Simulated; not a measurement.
# Ge2Mo6, PBE: a self-consistent calculation at fixed positions

Program: an electronic-structure code (development build), plane waves with its own PAW datasets. The cell is a known structure type with other elements put in, then strained and with its atoms displaced. It was generated, and needn't be a real material.

## Input

Lengths are in Å, energies in eV and positions fractional. Keys for the starting density, mixing and convergence are left out.

```yaml
crystal:
  lattice:
    - [4.862953, -0.044356, -0.028981]
    - [-0.044356, 4.756754, -0.007934]
    - [-0.028981, -0.007934, 4.831076]
  atoms:
    - { symbol: Ge, position: [0.019085, 0.993138, 0.023028] }
    - { symbol: Ge, position: [0.496166, 0.500132, 0.471666] }
    - { symbol: Mo, position: [0.231561, 0.00263, 0.489179] }
    - { symbol: Mo, position: [0.491077, 0.753735, 0.005423] }
    - { symbol: Mo, position: [0.723704, 0.010368, 0.509071] }
    - { symbol: Mo, position: [0.495928, 0.266116, 0.993437] }
    - { symbol: Mo, position: [0.025405, 0.49596, 0.753807] }
    - { symbol: Mo, position: [0.994053, 0.486896, 0.240235] }
kpoints:
  mp_grid: { grid: [4, 4, 4], shift: [0.5, 0.5, 0.5] }
magnetization:
  spin_polarized: false
scf:
  occupations: { method: fermi_dirac }
  lower_state_search: "off"
hamiltonian:
  pseudopotentials: { kind: paw }
  xc: pbe
basis:
  ecutwfc: 420
```

## Result

- Free energy: -38325.8602 eV per cell, -4790.7325 eV per atom (its zero depends on the PAW datasets)
- Energy extrapolated to zero smearing: -38325.8033 eV per cell
- Valence electrons: 112
- k-points at the start of the run: 32
- Spin: not polarised

Electrons near each atom are the smooth valence density's integral over a sphere (radii in Å: Ge 1.40, Mo 1.40). The spheres may overlap, only waves up to 11 Å⁻¹ are summed, and the values aren't ionic charges.

| Atom | Electrons |
|---|---|
| Ge 1 | 13.69 |
| Ge 2 | 13.68 |
| Mo 3 | 13.24 |
| Mo 4 | 13.28 |
| Mo 5 | 13.13 |
| Mo 6 | 13.29 |
| Mo 7 | 13.18 |
| Mo 8 | 13.28 |

Long-wave Fourier components of the smooth valence density, as its integral over the cell times exp(-iG·r), in electrons:

| h k l | d, Å | Re | Im |
|---|---|---|---|
| 1 0 0 | 4.862 | -0.75 | -4.04 |
| 0 0 1 | 4.831 | 1.03 | -3.85 |
| 0 1 0 | 4.756 | -0.85 | -1.50 |
| 1 0 -1 | 3.448 | 3.60 | -1.72 |
| 1 -1 0 | 3.432 | 2.73 | 0.50 |
| 1 0 1 | 3.406 | 4.46 | -1.62 |
| 0 1 -1 | 3.395 | 1.28 | 0.99 |
| 0 1 1 | 3.383 | 1.80 | 1.31 |
| 1 1 0 | 3.369 | 4.29 | -0.46 |
| 1 -1 -1 | 2.806 | 1.89 | 1.47 |
| 1 -1 1 | 2.790 | -1.16 | -4.47 |
| 1 1 -1 | 2.777 | 3.51 | 2.09 |
| 1 1 1 | 2.749 | -3.06 | -3.99 |
| 2 0 0 | 2.431 | 28.9 | -5.41 |

This state isn't known to be the ground state.
